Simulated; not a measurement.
# P3Te2Pb2, r2SCAN with spin-orbit coupling: a self-consistent calculation at fixed positions

Program: an electronic-structure code (development build), plane waves with its own PAW datasets. The cell is a known structure type with other elements put in, at an estimated volume. It was generated, and needn't be a real material.

## Input

Lengths are in Å, energies in eV and positions fractional. Keys for the starting density, mixing and convergence are left out.

```yaml
crystal:
  lattice:
    - [2.999893, 5.195962, 0.0]
    - [-2.999893, 5.195962, 0.0]
    - [0.0, -3.463975, 5.086791]
  atoms:
    - { symbol: P, position: [0.0, 0.0, 0.5] }
    - { symbol: P, position: [0.5, 0.0, 0.5] }
    - { symbol: P, position: [0.0, 0.5, 0.5] }
    - { symbol: Te, position: [0.2809, 0.2809, 0.8427] }
    - { symbol: Te, position: [0.7191, 0.7191, 0.1573] }
    - { symbol: Pb, position: [0.5, 0.5, 0.5] }
    - { symbol: Pb, position: [0.0, 0.0, 0.0] }
kpoints:
  mp_grid: { grid: [4, 4, 4], shift: [0.0, 0.0, 0.0] }
magnetization:
  noncollinear: true
  spin_orbit: true
scf:
  occupations: { method: fermi_dirac }
hamiltonian:
  pseudopotentials: { kind: paw_fr }
  xc: r2scan
basis:
  ecutwfc: 500
```

## Result

- Free energy: -40013.7433 eV per cell, -5716.2490 eV per atom (its zero depends on the PAW datasets)
- Energy extrapolated to zero smearing: -40013.6703 eV per cell
- Valence electrons: 75
- k-points at the start of the run: 13
- Spin: spinor wavefunctions, with every site's spin moment under 0.01 μB

Electrons near each atom are the smooth valence density's integral over a sphere (radii in Å: P 1.39, Te 1.40, Pb 1.40). The spheres may overlap, only waves up to 11 Å⁻¹ are summed, and the values aren't ionic charges.

| Atom | Electrons |
|---|---|
| P 1 | 4.59 |
| P 2 | 4.59 |
| P 3 | 4.59 |
| Te 4 | 14.34 |
| Te 5 | 14.34 |
| Pb 6 | 11.98 |
| Pb 7 | 11.94 |

Long-wave Fourier components of the smooth valence density, as its integral over the cell times exp(-iG·r), in electrons:

| h k l | d, Å | Re | Im |
|---|---|---|---|
| 0 0 1 | 5.087 | 3.64 | 0.00 |
| 1 0 0 | 4.919 | -1.50 | 0.00 |
| 0 1 0 | 4.919 | -1.50 | 0.00 |
| 1 1 -1 | 4.919 | -1.50 | 0.00 |
| 1 0 -1 | 4.295 | -5.27 | 0.00 |
| 0 1 -1 | 4.295 | -5.27 | 0.00 |
| 1 1 0 | 4.295 | -5.27 | 0.00 |
| 1 0 1 | 3.075 | 27.0 | 0.00 |
| 1 1 -2 | 3.075 | 27.0 | 0.00 |
| 0 1 1 | 3.075 | 27.0 | 0.00 |
| 2 1 -1 | 3.000 | 31.9 | 0.00 |
| 1 2 -1 | 3.000 | 31.9 | 0.00 |
| 1 -1 0 | 3.000 | 31.9 | 0.00 |
| 1 0 -2 | 2.632 | -12.7 | 0.00 |

This state isn't known to be the ground state.
